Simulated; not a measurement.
# Cd2Sb2CaHg, a composed functional: a self-consistent calculation at fixed positions

Program: an electronic-structure code (development build), plane waves with its own PAW datasets. The cell is a crystal's, with a point defect. It was generated, and needn't be a real material.

## Input

Lengths are in Å, energies in eV and positions fractional. Keys for the starting density, mixing and convergence are left out.

```yaml
crystal:
  lattice:
    - [2.600197, 4.329498, -0.124023]
    - [-2.65629, 4.361884, -0.093281]
    - [-0.050236, -0.205016, 8.210497]
  atoms:
    - { symbol: Cd, position: [0.317473, 0.291858, 0.623606] }
    - { symbol: Cd, position: [0.646712, 0.635639, 0.412111] }
    - { symbol: Sb, position: [0.359754, 0.344189, 0.234159] }
    - { symbol: Sb, position: [0.693782, 0.683143, 0.740106] }
    - { symbol: Ca, position: [0.940712, 0.974419, 0.97494] }
    - { symbol: Hg, position: [0.038822, 0.005307, 0.608697] }
kpoints:
  mp_grid: { grid: [3, 3, 1], shift: [0, 0, 0] }
magnetization:
  spin_polarized: false
scf:
  occupations: { method: fermi_dirac }
hamiltonian:
  pseudopotentials: { kind: paw }
  xc: { exchange: pbesol, correlation: pbesol, exx: { coeff: 0.147 } }
basis:
  ecutwfc: 420
```

## Result

The hybrid ran on the mesh above. Its free energy and density were then corrected to a 4×4×3 mesh, by adding the change that a PBEsol run showed between the two meshes.

- Free energy: -44730.5651 eV per cell, -7455.0942 eV per atom (its zero depends on the PAW datasets)
- Valence electrons: 100
- k-points at the start of the run: 5
- Spin: not polarised

Electrons near each atom are the smooth valence density's integral over a sphere (radii in Å: Cd 1.40, Sb 1.40, Ca 1.40, Hg 1.40). The spheres may overlap, only waves up to 11 Å⁻¹ are summed, and the values aren't ionic charges.

| Atom | Electrons |
|---|---|
| Cd 1 | 18.79 |
| Cd 2 | 18.66 |
| Sb 3 | 13.01 |
| Sb 4 | 13.18 |
| Ca 5 | 8.30 |
| Hg 6 | 18.72 |

Long-wave Fourier components of the smooth valence density, as its integral over the cell times exp(-iG·r), in electrons:

| h k l | d, Å | Re | Im |
|---|---|---|---|
| 0 0 1 | 8.202 | -34.5 | 16.4 |
| 0 1 0 | 4.522 | -3.22 | -1.93 |
| 1 0 0 | 4.471 | -5.85 | -1.17 |
| 1 1 0 | 4.341 | -6.01 | -3.24 |
| 0 0 2 | 4.101 | -4.91 | -18.1 |
| 1 0 -1 | 3.987 | 7.02 | -10.4 |
| 0 1 -1 | 3.986 | 8.08 | -14.0 |
| 0 1 1 | 3.935 | 4.27 | 15.4 |
| 1 1 -1 | 3.919 | 0.98 | 15.5 |
| 1 0 1 | 3.867 | 6.97 | 16.9 |
| 1 1 1 | 3.760 | 10.4 | 12.3 |
| 1 0 -2 | 3.078 | 38.5 | 15.1 |
| 0 1 -2 | 3.062 | 35.7 | 18.0 |
| 1 1 -2 | 3.059 | -2.54 | -5.02 |

This state isn't known to be the ground state.
